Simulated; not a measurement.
# S16Mg3GeSc8, PBE: a self-consistent calculation at fixed positions

Program: an electronic-structure code (development build), plane waves with its own PAW datasets. The cell is a crystal's, with a point defect. It was generated, and needn't be a real material.

## Input

Lengths are in Å, energies in eV and positions fractional. Keys for the starting density, mixing and convergence are left out.

```yaml
crystal:
  lattice:
    - [-5.274418, -0.112648, 5.216668]
    - [5.303897, -0.017898, 5.246147]
    - [0.09475, 10.653923, -0.130546]
  atoms:
    - { symbol: S, position: [0.000997, 0.756333, 0.377162] }
    - { symbol: S, position: [0.511409, 0.261177, 0.885881] }
    - { symbol: S, position: [0.261101, 0.98481, 0.128601] }
    - { symbol: S, position: [0.763842, 0.503104, 0.631562] }
    - { symbol: S, position: [0.269572, 0.513833, 0.116913] }
    - { symbol: S, position: [0.763563, 0.992059, 0.616084] }
    - { symbol: S, position: [0.000755, 0.29115, 0.874253] }
    - { symbol: S, position: [0.502239, 0.772124, 0.363959] }
    - { symbol: S, position: [0.23848, 0.992882, 0.617249] }
    - { symbol: S, position: [0.732353, 0.492116, 0.108687] }
    - { symbol: S, position: [0.992805, 0.726034, 0.86854] }
    - { symbol: S, position: [0.497389, 0.246959, 0.363833] }
    - { symbol: S, position: [0.011768, 0.212191, 0.389174] }
    - { symbol: S, position: [0.507576, 0.742031, 0.890654] }
    - { symbol: S, position: [0.241121, 0.503271, 0.635305] }
    - { symbol: S, position: [0.738629, 0.002278, 0.134447] }
    - { symbol: Mg, position: [0.998894, 0.977677, 0.006168] }
    - { symbol: Mg, position: [0.493552, 0.499253, 0.49967] }
    - { symbol: Ge, position: [0.007835, 0.494926, 0.23598] }
    - { symbol: Mg, position: [0.484667, 0.004266, 0.741307] }
    - { symbol: Sc, position: [0.996435, 0.24035, 0.618106] }
    - { symbol: Sc, position: [0.486239, 0.745106, 0.131993] }
    - { symbol: Sc, position: [0.261517, 0.509851, 0.886637] }
    - { symbol: Sc, position: [0.754256, 0.98694, 0.378708] }
    - { symbol: Sc, position: [0.241839, 0.005214, 0.376399] }
    - { symbol: Sc, position: [0.741672, 0.512462, 0.888992] }
    - { symbol: Sc, position: [0.002257, 0.748383, 0.622544] }
    - { symbol: Sc, position: [0.514897, 0.264671, 0.130963] }
kpoints:
  mp_grid: { grid: [3, 3, 2], shift: [0.0, 0.5, 0.5] }
magnetization:
  spin_polarized: false
scf:
  occupations: { method: fermi_dirac }
  lower_state_search: "off"
hamiltonian:
  pseudopotentials: { kind: paw }
  xc: pbe
total_charge: -1
basis:
  ecutwfc: 420
```

## Result

- Free energy: -41623.4300 eV per cell, -1486.5511 eV per atom (its zero depends on the PAW datasets)
- Energy extrapolated to zero smearing: -41623.3231 eV per cell
- Valence electrons: 229
- k-points at the start of the run: 9
- Spin: not polarised

Electrons near each atom are the smooth valence density's integral over a sphere (radii in Å: S 1.32, Mg 1.40, Ge 1.40, Sc 1.40). The spheres may overlap, only waves up to 11 Å⁻¹ are summed, and the values aren't ionic charges.

| Atom | Electrons |
|---|---|
| S 1 | 5.45 |
| S 2 | 5.45 |
| S 3 | 5.48 |
| S 4 | 5.44 |
| S 5 | 5.58 |
| S 6 | 5.48 |
| S 7 | 5.41 |
| S 8 | 5.51 |
| S 9 | 5.54 |
| S 10 | 5.59 |
| S 11 | 5.51 |
| S 12 | 5.47 |
| S 13 | 5.53 |
| S 14 | 5.50 |
| S 15 | 5.44 |
| S 16 | 5.45 |
| Mg 17 | 9.13 |
| Mg 18 | 9.15 |
| Ge 19 | 12.78 |
| Mg 20 | 9.17 |
| Sc 21 | 9.59 |
| Sc 22 | 9.80 |
| Sc 23 | 9.68 |
| Sc 24 | 9.69 |
| Sc 25 | 9.73 |
| Sc 26 | 9.82 |
| Sc 27 | 9.63 |
| Sc 28 | 9.70 |

Long-wave Fourier components of the smooth valence density, as its integral over the cell times exp(-iG·r), in electrons:

| h k l | d, Å | Re | Im |
|---|---|---|---|
| 0 0 1 | 10.650 | 1.45 | -6.49 |
| 0 1 0 | 7.460 | -4.96 | 4.00 |
| 1 0 0 | 7.415 | 2.94 | -1.22 |
| 1 0 -1 | 6.174 | -11.6 | -6.35 |
| 0 1 -1 | 6.124 | -16.8 | 10.1 |
| 0 1 1 | 6.096 | -17.8 | -5.71 |
| 1 0 1 | 6.001 | -12.5 | 8.68 |
| 0 0 2 | 5.325 | 1.27 | -3.77 |
| 1 -1 0 | 5.288 | -1.69 | -1.25 |
| 1 1 0 | 5.230 | 0.85 | 1.15 |
| 1 -1 -1 | 4.771 | -5.55 | -3.81 |
| 1 1 -1 | 4.741 | 0.81 | 0.06 |
| 1 -1 1 | 4.703 | -1.31 | 0.54 |
| 1 1 1 | 4.649 | 2.07 | 0.88 |

This state isn't known to be the ground state.
